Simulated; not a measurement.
# Sc2Fe2O6, LDA: a self-consistent calculation at fixed positions

Program: an electronic-structure code (development build), plane waves with its own PAW datasets. The cell is disordered. It was generated, and needn't be a real material.

## Input

Lengths are in Å, energies in eV and positions fractional. Keys for the starting density, mixing and convergence are left out.

```yaml
crystal:
  lattice:
    - [4.837609, -1.273267, 0.848961]
    - [-0.657932, 5.716359, -0.643818]
    - [-0.495238, -0.787485, 4.132097]
  atoms:
    - { symbol: Sc, position: [0.666208, 0.515103, 0.185148] }
    - { symbol: Sc, position: [0.100526, 0.296788, 0.836792] }
    - { symbol: Fe, position: [0.636868, 0.824774, 0.805102] }
    - { symbol: Fe, position: [0.530847, 0.051255, 0.37609] }
    - { symbol: O, position: [0.235132, 0.201346, 0.284801] }
    - { symbol: O, position: [0.416231, 0.093354, 0.874534] }
    - { symbol: O, position: [0.219263, 0.511787, 0.417051] }
    - { symbol: O, position: [0.038978, 0.92765, 0.013949] }
    - { symbol: O, position: [0.215411, 0.779575, 0.719071] }
    - { symbol: O, position: [0.086909, 0.849831, 0.419019] }
kpoints:
  mp_grid: { grid: [4, 4, 5], shift: [0.0, 0.5, 0.0] }
magnetization:
  spin_polarized: false
scf:
  occupations: { method: fermi_dirac }
  lower_state_search: "off"
hamiltonian:
  pseudopotentials: { kind: paw }
  xc: lda
basis:
  ecutwfc: 420
```

## Result

- Free energy: -16331.2531 eV per cell, -1633.1253 eV per atom (its zero depends on the PAW datasets)
- Energy extrapolated to zero smearing: -16331.0557 eV per cell
- Valence electrons: 90
- k-points at the start of the run: 40
- Spin: not polarised

Electrons near each atom are the smooth valence density's integral over a sphere (radii in Å: Sc 1.40, Fe 1.40, O 0.95). The spheres may overlap, only waves up to 11 Å⁻¹ are summed, and the values aren't ionic charges.

| Atom | Electrons |
|---|---|
| Sc 1 | 9.58 |
| Sc 2 | 9.53 |
| Fe 3 | 15.67 |
| Fe 4 | 15.58 |
| O 5 | 5.58 |
| O 6 | 5.60 |
| O 7 | 5.52 |
| O 8 | 5.53 |
| O 9 | 5.54 |
| O 10 | 5.47 |

Long-wave Fourier components of the smooth valence density, as the integral over the cell of the density times exp(-iG·r), in electrons:

| h k l | d, Å | Re | Im |
|---|---|---|---|
| 0 1 0 | 5.180 | 18.1 | 4.81 |
| 1 0 0 | 4.704 | -12.4 | -6.60 |
| 1 -1 0 | 4.359 | 0.34 | 0.69 |
| 0 0 1 | 4.067 | -0.11 | 0.72 |
| 0 1 -1 | 3.706 | 9.45 | -4.86 |
| 1 -1 1 | 3.354 | -3.26 | 2.22 |
| 1 0 -1 | 3.087 | 4.35 | 3.09 |
| 1 0 1 | 3.067 | 3.65 | 9.89 |
| 1 1 0 | 2.984 | -19.7 | -0.82 |
| 0 1 1 | 2.856 | -12.2 | 4.17 |
| 1 -2 0 | 2.726 | -8.20 | -6.51 |
| 1 -1 -1 | 2.699 | 29.6 | -0.57 |
| 1 -2 1 | 2.617 | 8.44 | 15.3 |
| 1 1 -1 | 2.607 | -5.10 | -5.12 |

This state isn't known to be the ground state. Spin polarisation was switched off, and a magnetic state may lie much lower.
